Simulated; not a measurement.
# CsP6Al, PBE: a self-consistent calculation at fixed positions

Program: an electronic-structure code (development build), plane waves with its own PAW datasets. The cell is a known structure type with other elements put in, at an estimated volume. It was generated, and needn't be a real material.

## Input

Lengths are in Å, energies in eV and positions fractional. Keys for the starting density, mixing and convergence are left out.

```yaml
crystal:
  lattice:
    - [4.187076, 2.417405, 2.912473]
    - [-4.187076, 2.417405, 2.912473]
    - [0.0, -4.834821, 2.912473]
  atoms:
    - { symbol: Cs, position: [0.5, 0.5, 0.5] }
    - { symbol: P, position: [0.716, 0.789, 0.103] }
    - { symbol: P, position: [0.103, 0.716, 0.789] }
    - { symbol: P, position: [0.789, 0.103, 0.716] }
    - { symbol: P, position: [0.284, 0.211, 0.897] }
    - { symbol: P, position: [0.897, 0.284, 0.211] }
    - { symbol: P, position: [0.211, 0.897, 0.284] }
    - { symbol: Al, position: [0.0, 0.0, 0.0] }
kpoints:
  mp_grid: { grid: [3, 3, 3], shift: [0.5, 0.5, 0.5] }
magnetization:
  spin_polarized: false
scf:
  occupations: { method: fermi_dirac }
  lower_state_search: "off"
hamiltonian:
  pseudopotentials: { kind: paw }
  xc: pbe
basis:
  ecutwfc: 420
```

## Result

- Free energy: -10731.7689 eV per cell, -1341.4711 eV per atom (its zero depends on the PAW datasets)
- Energy extrapolated to zero smearing: -10731.6490 eV per cell
- Valence electrons: 42
- k-points at the start of the run: 6
- Spin: not polarised

Electrons near each atom are the smooth valence density's integral over a sphere (radii in Å: Cs 1.40, P 1.39, Al 1.40). The spheres may overlap, only waves up to 11 Å⁻¹ are summed, and the values aren't ionic charges.

| Atom | Electrons |
|---|---|
| Cs 1 | 6.76 |
| P 2 | 4.27 |
| P 3 | 4.27 |
| P 4 | 4.27 |
| P 5 | 4.27 |
| P 6 | 4.27 |
| P 7 | 4.27 |
| Al 8 | 4.52 |

Long-wave Fourier components of the smooth valence density, as its integral over the cell times exp(-iG·r), in electrons:

| h k l | d, Å | Re | Im |
|---|---|---|---|
| 0 0 1 | 5.580 | 1.76 | 0.00 |
| 1 0 0 | 5.580 | 1.76 | 0.00 |
| 0 1 0 | 5.580 | 1.76 | 0.00 |
| 1 0 -1 | 4.187 | 4.88 | 0.00 |
| 0 1 -1 | 4.187 | 4.88 | 0.00 |
| 1 -1 0 | 4.187 | 4.88 | 0.00 |
| 0 1 1 | 3.742 | 6.54 | 0.00 |
| 1 0 1 | 3.742 | 6.54 | 0.00 |
| 1 1 0 | 3.742 | 6.54 | 0.00 |
| 1 1 -1 | 3.349 | -0.11 | 0.00 |
| 1 -1 1 | 3.349 | -0.11 | 0.00 |
| 1 -1 -1 | 3.349 | -0.11 | 0.00 |
| 1 1 1 | 2.913 | -9.59 | 0.00 |
| 0 0 2 | 2.790 | -1.37 | 0.00 |

This state isn't known to be the ground state.
